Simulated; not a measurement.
# Ni2S2Cl2, a composed functional: a self-consistent calculation at fixed positions

Program: an electronic-structure code (development build), plane waves with its own PAW datasets. The cell is a known structure type with other elements put in, then strained and with its atoms displaced. It was generated, and needn't be a real material.

## Input

Lengths are in Å, energies in eV and positions fractional. Keys for the starting density, mixing and convergence are left out.

```yaml
crystal:
  lattice:
    - [4.04222, -0.024892, 0.023765]
    - [-0.021905, 3.647021, 0.087721]
    - [0.04848, 0.203352, 8.396248]
  atoms:
    - { symbol: Ni, position: [0.968239, 0.490525, 0.082167], spin: 2.0 }
    - { symbol: Ni, position: [0.509339, 0.004531, 0.893259], spin: 2.0 }
    - { symbol: S, position: [0.986098, 0.995162, 0.919267] }
    - { symbol: S, position: [0.474815, 0.501964, 0.069786] }
    - { symbol: Cl, position: [0.042082, 0.05177, 0.304889] }
    - { symbol: Cl, position: [0.501517, 0.480417, 0.68822] }
kpoints:
  mp_grid: { grid: [5, 5, 2], shift: [0, 0, 0] }
magnetization:
  spin_polarized: true
scf:
  occupations: { method: fermi_dirac }
hamiltonian:
  pseudopotentials: { kind: paw }
  xc:
    exchange: pbe
    correlation: pbe
    exx: { coeff: 0.234, omega: 0.246 }
basis:
  ecutwfc: 420
```

## Result

- Free energy: -15641.3817 eV per cell, -2606.8970 eV per atom (its zero depends on the PAW datasets)
- Energy extrapolated to zero smearing: -15641.3531 eV per cell
- Valence electrons: 62
- k-points at the start of the run: 26
- Spin: collinear
- Total spin moment of the cell: about 2.0 μB

Electrons near each atom are the smooth valence density's integral over a sphere (radii in Å: Ni 1.38, S 1.32, Cl 1.28). The spheres may overlap, only waves up to 11 Å⁻¹ are summed, and the values aren't ionic charges. The spin moments are the program's own, from other spheres that don't overlap.

| Atom | Electrons | Spin moment, μB |
|---|---|---|
| Ni 1 | 18.32 | 0.94 |
| Ni 2 | 18.27 | 0.98 |
| S 3 | 5.83 | 0.01 |
| S 4 | 5.74 | -0.08 |
| Cl 5 | 6.12 | 0.06 |
| Cl 6 | 6.14 | 0.12 |

Long-wave Fourier components of the smooth valence density, as its integral over the cell times exp(-iG·r), in electrons:

| h k l | d, Å | Re | Im |
|---|---|---|---|
| 0 0 1 | 8.389 | 33.2 | 2.41 |
| 0 0 2 | 4.194 | 8.56 | 1.79 |
| 1 0 0 | 4.042 | -0.37 | 2.45 |
| 1 0 1 | 3.659 | 0.59 | -17.8 |
| 0 1 0 | 3.644 | -0.18 | -3.11 |
| 1 0 -1 | 3.624 | 1.75 | 24.4 |
| 0 1 1 | 3.403 | -2.02 | 10.9 |
| 0 1 -1 | 3.284 | -0.11 | -11.4 |
| 1 0 2 | 2.928 | 4.92 | -13.9 |
| 1 0 -2 | 2.893 | 1.75 | 18.1 |
| 0 1 2 | 2.819 | -4.02 | 32.4 |
| 0 0 3 | 2.796 | 1.21 | -0.77 |
| 1 -1 0 | 2.723 | -15.4 | -1.10 |
| 1 1 0 | 2.689 | -15.6 | -2.89 |

This state isn't known to be the ground state.
